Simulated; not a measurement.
# Tl3U, PBE: a self-consistent calculation at fixed positions

Program: an electronic-structure code (development build), plane waves with its own PAW datasets. The cell matches entry 1540128 of the Crystallography Open Database, at 1.037 times its volume per atom.

## Input

Lengths are in Å, energies in eV and positions fractional. Keys for the starting density, mixing and convergence are left out.

```yaml
crystal:
  lattice:
    - [4.732183, 0.0, 0.0]
    - [0.0, 4.732183, 0.0]
    - [0.0, 0.0, 4.732183]
  atoms:
    - { symbol: Tl, position: [0.0, 0.5, 0.5] }
    - { symbol: Tl, position: [0.5, 0.0, 0.5] }
    - { symbol: Tl, position: [0.5, 0.5, 0.0] }
    - { symbol: U, position: [0.0, 0.0, 0.0] }
kpoints:
  mp_grid: { grid: [4, 4, 4], shift: [0.5, 0.5, 0.5] }
magnetization:
  spin_polarized: false
scf:
  occupations: { method: fermi_dirac }
  lower_state_search: "off"
hamiltonian:
  pseudopotentials: { kind: paw }
  xc: pbe
basis:
  ecutwfc: 420
```

## Result

- Free energy: -48421.7052 eV per cell, -12105.4263 eV per atom (its zero depends on the PAW datasets)
- Energy extrapolated to zero smearing: -48421.5210 eV per cell
- Valence electrons: 53
- k-points at the start of the run: 4
- Spin: not polarised

Electrons near each atom are the smooth valence density's integral over a sphere (radii in Å: Tl 1.40, U 1.40). The spheres may overlap, only waves up to 11 Å⁻¹ are summed, and the values aren't ionic charges.

| Atom | Electrons |
|---|---|
| Tl 1 | 11.36 |
| Tl 2 | 11.36 |
| Tl 3 | 11.36 |
| U 4 | 10.80 |

Long-wave Fourier components of the smooth valence density, as the integral over the cell of the density times exp(-iG·r), in electrons:

| h k l | d, Å | Re | Im |
|---|---|---|---|
| 0 0 1 | 4.732 | -0.55 | 0.00 |
| 0 1 0 | 4.732 | -0.55 | 0.00 |
| 1 0 0 | 4.732 | -0.55 | 0.00 |
| 0 1 1 | 3.346 | -1.41 | 0.00 |
| 0 1 -1 | 3.346 | -1.41 | 0.00 |
| 1 0 1 | 3.346 | -1.41 | 0.00 |
| 1 0 -1 | 3.346 | -1.41 | 0.00 |
| 1 1 0 | 3.346 | -1.41 | 0.00 |
| 1 -1 0 | 3.346 | -1.41 | 0.00 |
| 1 1 1 | 2.732 | 23.1 | 0.00 |
| 1 1 -1 | 2.732 | 23.1 | 0.00 |
| 1 -1 1 | 2.732 | 23.1 | 0.00 |
| 1 -1 -1 | 2.732 | 23.1 | 0.00 |
| 0 0 2 | 2.366 | 18.5 | 0.00 |

This state isn't known to be the ground state.
